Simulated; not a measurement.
# O3LaV, a composed functional: a self-consistent calculation at fixed positions

Program: an electronic-structure code (development build), plane waves with its own PAW datasets. The cell is strained, with displaced atoms. It was generated, and needn't be a real material.

## Input

Lengths are in Å, energies in eV and positions fractional. Keys for the starting density, mixing and convergence are left out.

```yaml
crystal:
  lattice:
    - [3.994104, -0.022339, 0.033284]
    - [-0.022339, 3.897091, 0.025279]
    - [0.033284, 0.025279, 3.792284]
  atoms:
    - { symbol: O, position: [0.497839, 0.496773, 0.99533] }
    - { symbol: O, position: [0.021446, 0.490176, 0.483321] }
    - { symbol: O, position: [0.507785, 0.972918, 0.495053] }
    - { symbol: La, position: [0.003313, 0.992105, 0.974899] }
    - { symbol: V, position: [0.49279, 0.498151, 0.472661], spin: 2.0 }
kpoints:
  mp_grid: { grid: [5, 5, 5], shift: [0, 0, 0] }
magnetization:
  spin_polarized: true
scf:
  occupations: { method: cold, width: 0.0242 }
hamiltonian:
  pseudopotentials: { kind: paw }
  xc: { exchange: pbe, correlation: pbe, exx: { coeff: 0.237 } }
basis:
  ecutwfc: 420
```

## Result

- Free energy: -10873.8966 eV per cell, -2174.7793 eV per atom (its zero depends on the PAW datasets)
- Energy extrapolated to zero smearing: -10873.8966 eV per cell
- Valence electrons: 42
- k-points at the start of the run: 63
- Spin: collinear
- Total spin moment of the cell: about 2.0 μB

Electrons near each atom are the smooth valence density's integral over a sphere (radii in Å: O 0.95, La 1.40, V 1.40). The spheres may overlap, only waves up to 11 Å⁻¹ are summed, and the values aren't ionic charges. The spin moments are the program's own, from other spheres that don't overlap.

| Atom | Electrons | Spin moment, μB |
|---|---|---|
| O 1 | 5.82 | -0.05 |
| O 2 | 5.78 | 0.04 |
| O 3 | 5.80 | 0.02 |
| La 4 | 8.04 | 0.04 |
| V 5 | 13.62 | 1.34 |

Long-wave Fourier components of the smooth valence density, as the integral over the cell of the density times exp(-iG·r), in electrons:

| h k l | d, Å | Re | Im |
|---|---|---|---|
| 1 0 0 | 3.994 | -9.14 | -1.08 |
| 0 1 0 | 3.897 | -9.20 | 0.62 |
| 0 0 1 | 3.792 | -9.09 | -1.31 |
| 1 -1 0 | 2.805 | 7.20 | 1.80 |
| 1 0 1 | 2.774 | 6.74 | 2.04 |
| 1 1 0 | 2.773 | 6.94 | 0.48 |
| 0 1 1 | 2.736 | 6.66 | 1.75 |
| 1 0 -1 | 2.726 | 6.78 | -0.83 |
| 0 1 -1 | 2.700 | 6.62 | -2.32 |
| 1 1 1 | 2.261 | 6.41 | -0.22 |
| 1 -1 1 | 2.258 | 6.36 | -2.09 |
| 1 -1 -1 | 2.252 | 6.01 | -1.65 |
| 1 1 -1 | 2.216 | 6.03 | 0.20 |
| 2 0 0 | 1.997 | 16.0 | -0.58 |

A later search on this cell and these settings reached a state 47 meV per atom lower, so the state above isn't the ground state. A hybrid can settle in a wrong state on a partly filled d or f shell, so these values are doubtful.
